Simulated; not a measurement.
# Cr2Ga5Ce, a composed functional: a self-consistent calculation at fixed positions

Program: an electronic-structure code (development build), plane waves with its own PAW datasets. The cell is a crystal's, with a point defect. It was generated, and needn't be a real material.

## Input

Lengths are in Å, energies in eV and positions fractional. Keys for the starting density, mixing and convergence are left out.

```yaml
crystal:
  lattice:
    - [-0.02113, -0.031321, 3.644463]
    - [4.020192, -5.081433, 1.841882]
    - [3.700468, 4.812618, -1.886567]
  atoms:
    - { symbol: Cr, position: [0.143991, 0.842462, 0.152938] }
    - { symbol: Cr, position: [0.856807, 0.151882, 0.843116] }
    - { symbol: Ga, position: [0.658079, 0.125218, 0.45328] }
    - { symbol: Ga, position: [0.673375, 0.544144, 0.88556] }
    - { symbol: Ga, position: [0.344239, 0.465933, 0.132371] }
    - { symbol: Ga, position: [0.505345, 0.863325, 0.873602] }
    - { symbol: Ga, position: [0.505113, 0.133374, 0.132823] }
    - { symbol: Ce, position: [0.002522, 0.498691, 0.499948] }
kpoints:
  mp_grid: { grid: [5, 3, 3], shift: [0.0, 0.5, 0.5] }
magnetization:
  spin_polarized: false
scf:
  occupations: { method: fermi_dirac }
  lower_state_search: "off"
hamiltonian:
  pseudopotentials: { kind: paw }
  xc: { exchange: rpbe, correlation: lyp }
basis:
  ecutwfc: 420
```

## Result

- Free energy: -32281.8086 eV per cell, -4035.2261 eV per atom (its zero depends on the PAW datasets)
- Energy extrapolated to zero smearing: -32281.6030 eV per cell
- Valence electrons: 105
- k-points at the start of the run: 23
- Spin: not polarised

Electrons near each atom are the smooth valence density's integral over a sphere (radii in Å: Cr 1.40, Ga 1.40, Ce 1.40). The spheres may overlap, only waves up to 11 Å⁻¹ are summed, and the values aren't ionic charges.

| Atom | Electrons |
|---|---|
| Cr 1 | 13.34 |
| Cr 2 | 13.43 |
| Ga 3 | 12.68 |
| Ga 4 | 12.70 |
| Ga 5 | 12.68 |
| Ga 6 | 12.96 |
| Ga 7 | 13.45 |
| Ce 8 | 9.43 |

Long-wave Fourier components of the smooth valence density, as its integral over the cell times exp(-iG·r), in electrons:

| h k l | d, Å | Re | Im |
|---|---|---|---|
| 0 1 0 | 6.284 | 5.92 | -7.32 |
| 0 0 1 | 5.873 | 26.4 | -4.41 |
| 0 1 -1 | 4.922 | 4.79 | 10.3 |
| 0 1 1 | 3.853 | -0.43 | 7.26 |
| 1 1 -1 | 3.437 | -17.5 | -8.27 |
| 1 0 0 | 3.398 | -16.6 | 9.22 |
| 1 0 -1 | 3.310 | 8.79 | -9.26 |
| 1 1 0 | 3.278 | 9.52 | 9.50 |
| 0 2 0 | 3.142 | 12.0 | -10.6 |
| 0 2 -1 | 3.098 | -3.50 | 8.81 |
| 0 1 -2 | 2.946 | -3.80 | -7.64 |
| 0 0 2 | 2.937 | 4.40 | 4.69 |
| 1 2 -1 | 2.788 | -19.5 | -3.42 |
| 1 -1 0 | 2.764 | -16.9 | 2.19 |

This state isn't known to be the ground state.
